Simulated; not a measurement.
# TbB2, revPBE: a self-consistent calculation at fixed positions

Program: an electronic-structure code (development build), plane waves with its own PAW datasets. The cell is a known structure type with other elements put in, at an estimated volume. It was generated, and needn't be a real material.

## Input

Lengths are in Å, energies in eV and positions fractional. Keys for the starting density, mixing and convergence are left out.

```yaml
crystal:
  lattice:
    - [0.0, 2.61325979, 2.61325979]
    - [2.61325979, 0.0, 2.61325979]
    - [2.61325979, 2.61325979, 0.0]
  atoms:
    - { symbol: Tb, position: [0.0, 0.0, 0.0] }
    - { symbol: B, position: [0.25, 0.25, 0.25] }
    - { symbol: B, position: [0.75, 0.75, 0.75] }
kpoints:
  mp_grid: { grid: [6, 6, 6], shift: [0.0, 0.0, 0.0] }
magnetization:
  spin_polarized: false
scf:
  occupations: { method: fermi_dirac }
  lower_state_search: "off"
hamiltonian:
  pseudopotentials: { kind: paw }
  xc: revpbe
basis:
  ecutwfc: 420
```

## Result

- Free energy: -10256.3929 eV per cell, -3418.7976 eV per atom (its zero depends on the PAW datasets)
- Energy extrapolated to zero smearing: -10256.1681 eV per cell
- Valence electrons: 25
- k-points at the start of the run: 16
- Spin: not polarised

Electrons near each atom are the smooth valence density's integral over a sphere (radii in Å: Tb 1.40, B 1.15). The spheres may overlap, only waves up to 11 Å⁻¹ are summed, and the values aren't ionic charges.

| Atom | Electrons |
|---|---|
| Tb 1 | 17.82 |
| B 2 | 2.79 |
| B 3 | 2.79 |

Long-wave Fourier components of the smooth valence density, as the integral over the cell of the density times exp(-iG·r), in electrons:

| h k l | d, Å | Re | Im |
|---|---|---|---|
| 0 0 1 | 3.018 | 11.7 | 0.00 |
| 0 1 0 | 3.018 | 11.7 | 0.00 |
| 1 0 0 | 3.018 | 11.7 | 0.00 |
| 1 1 1 | 3.018 | 11.7 | 0.00 |
| 0 1 1 | 2.613 | 8.24 | 0.00 |
| 1 0 1 | 2.613 | 8.24 | 0.00 |
| 1 1 0 | 2.613 | 8.24 | 0.00 |
| 0 1 -1 | 1.848 | 7.35 | 0.00 |
| 1 0 -1 | 1.848 | 7.35 | 0.00 |
| 1 1 2 | 1.848 | 7.35 | 0.00 |
| 1 -1 0 | 1.848 | 7.35 | 0.00 |
| 1 2 1 | 1.848 | 7.35 | 0.00 |
| 2 1 1 | 1.848 | 7.35 | 0.00 |
| 0 1 2 | 1.576 | 5.03 | 0.00 |

This state isn't known to be the ground state. Spin polarisation was switched off, and a magnetic state may lie much lower.
